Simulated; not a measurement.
# BaAu2S2, PBE with spin-orbit coupling: a self-consistent calculation at fixed positions

Program: an electronic-structure code (development build), plane waves with its own PAW datasets. The cell is a known structure type with other elements put in, then strained and with its atoms displaced. It was generated, and needn't be a real material.

## Input

Lengths are in Å, energies in eV and positions fractional. Keys for the starting density, mixing and convergence are left out.

```yaml
crystal:
  lattice:
    - [4.376877, -0.024576, -0.134753]
    - [-2.209722, 3.791992, 0.046459]
    - [-0.221024, -0.039617, 7.292557]
  atoms:
    - { symbol: Ba, position: [0.024812, 0.9912, 0.01693] }
    - { symbol: Au, position: [0.308677, 0.632845, 0.622251] }
    - { symbol: Au, position: [0.672808, 0.339888, 0.373059] }
    - { symbol: S, position: [0.322053, 0.665274, 0.241531] }
    - { symbol: S, position: [0.657459, 0.362988, 0.738665] }
kpoints:
  mp_grid: { grid: [5, 5, 3], shift: [0.5, 0.0, 0.0] }
magnetization:
  noncollinear: true
  spin_orbit: true
scf:
  occupations: { method: fermi_dirac, width: 0.0815 }
hamiltonian:
  pseudopotentials: { kind: paw_fr }
  xc: pbe
basis:
  ecutwfc: 420
```

## Result

- Free energy: -34134.9846 eV per cell, -6826.9969 eV per atom (its zero depends on the PAW datasets)
- Energy extrapolated to zero smearing: -34134.9824 eV per cell
- Valence electrons: 60
- k-points at the start of the run: 38
- Spin: spinor wavefunctions, with every site's spin moment under 0.01 μB

Electrons near each atom are the smooth valence density's integral over a sphere (radii in Å: Ba 1.40, Au 1.40, S 1.32). The spheres may overlap, only waves up to 11 Å⁻¹ are summed, and the values aren't ionic charges.

| Atom | Electrons |
|---|---|
| Ba 1 | 7.42 |
| Au 2 | 17.75 |
| Au 3 | 17.72 |
| S 4 | 5.31 |
| S 5 | 5.29 |

Long-wave Fourier components of the smooth valence density, as its integral over the cell times exp(-iG·r), in electrons:

| h k l | d, Å | Re | Im |
|---|---|---|---|
| 0 0 1 | 7.282 | -16.7 | -1.21 |
| 1 -1 0 | 3.803 | -11.4 | -1.11 |
| 0 1 0 | 3.779 | -16.0 | -0.77 |
| 1 0 0 | 3.764 | -10.1 | -1.68 |
| 0 0 2 | 3.641 | -2.25 | -1.86 |
| 1 -1 -1 | 3.438 | 23.4 | -2.07 |
| 1 0 -1 | 3.427 | 0.74 | -0.62 |
| 0 1 -1 | 3.370 | 24.4 | 3.26 |
| 0 1 1 | 3.339 | 5.69 | -0.63 |
| 1 -1 1 | 3.307 | 1.91 | 0.01 |
| 1 0 1 | 3.267 | 22.1 | 0.02 |
| 1 0 -2 | 2.697 | 24.2 | 0.60 |
| 1 -1 -2 | 2.695 | -14.1 | 1.14 |
| 0 1 -2 | 2.637 | -11.6 | -0.73 |

This state isn't known to be the ground state.
